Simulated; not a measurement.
# F3Mo, r2SCAN50: a self-consistent calculation at fixed positions

Program: an electronic-structure code (development build), plane waves with its own PAW datasets. The cell is strained, with displaced atoms. It was generated, and needn't be a real material.

## Input

Lengths are in Å, energies in eV and positions fractional. Keys for the starting density, mixing and convergence are left out.

```yaml
crystal:
  lattice:
    - [3.898012, -0.035315, -0.000891]
    - [-0.035315, 3.924524, 0.006924]
    - [-0.000891, 0.006924, 3.853343]
  atoms:
    - { symbol: F, position: [0.492194, 0.964034, 0.978023] }
    - { symbol: F, position: [0.028609, 0.546126, 0.986396] }
    - { symbol: F, position: [0.977656, 0.962022, 0.513261] }
    - { symbol: Mo, position: [0.9782, 0.003297, 0.024421], spin: 2.0 }
kpoints:
  mp_grid: { grid: [3, 3, 3], shift: [0, 0, 0] }
magnetization:
  spin_polarized: true
scf:
  occupations: { method: fermi_dirac }
hamiltonian:
  pseudopotentials: { kind: paw }
  xc: r2scan50
basis:
  ecutwfc: 500
```

## Result

The hybrid ran on the mesh above. Its free energy and density were then corrected to a 5×5×5 mesh, by adding the change that an r2SCAN run showed between the two meshes.

- Free energy: -7394.0974 eV per cell, -1848.5244 eV per atom (its zero depends on the PAW datasets)
- Valence electrons: 35
- k-points at the start of the run: 14
- Spin: collinear
- Total spin moment of the cell: about 3.0 μB

Electrons near each atom are the smooth valence density's integral over a sphere (radii in Å: F 0.96, Mo 1.40). The spheres may overlap, only waves up to 11 Å⁻¹ are summed, and the values aren't ionic charges. The spin moments are the program's own, from other spheres that don't overlap.

| Atom | Electrons | Spin moment, μB |
|---|---|---|
| F 1 | 6.91 | 0.08 |
| F 2 | 6.93 | 0.08 |
| F 3 | 6.93 | 0.09 |
| Mo 4 | 13.43 | 1.41 |

Long-wave Fourier components of the smooth valence density, as the integral over the cell of the density times exp(-iG·r), in electrons:

| h k l | d, Å | Re | Im |
|---|---|---|---|
| 0 1 0 | 3.924 | 15.5 | 4.42 |
| 1 0 0 | 3.897 | 15.3 | 0.73 |
| 0 0 1 | 3.853 | 15.2 | 0.47 |
| 1 -1 0 | 2.791 | 1.78 | 0.97 |
| 0 1 1 | 2.754 | 1.44 | 0.89 |
| 0 1 -1 | 2.744 | 2.25 | 1.65 |
| 1 0 -1 | 2.741 | 1.36 | -0.06 |
| 1 1 0 | 2.741 | 2.04 | 3.71 |
| 1 0 1 | 2.740 | 1.76 | -1.90 |
| 1 -1 -1 | 2.263 | -8.22 | 3.06 |
| 1 -1 1 | 2.257 | -8.00 | 0.13 |
| 1 1 1 | 2.236 | -7.23 | -1.62 |
| 1 1 -1 | 2.231 | -7.14 | 1.20 |
| 0 2 0 | 1.962 | 14.7 | 1.11 |

This state isn't known to be the ground state. The atoms' spin moments are those before the correction to the finer mesh.
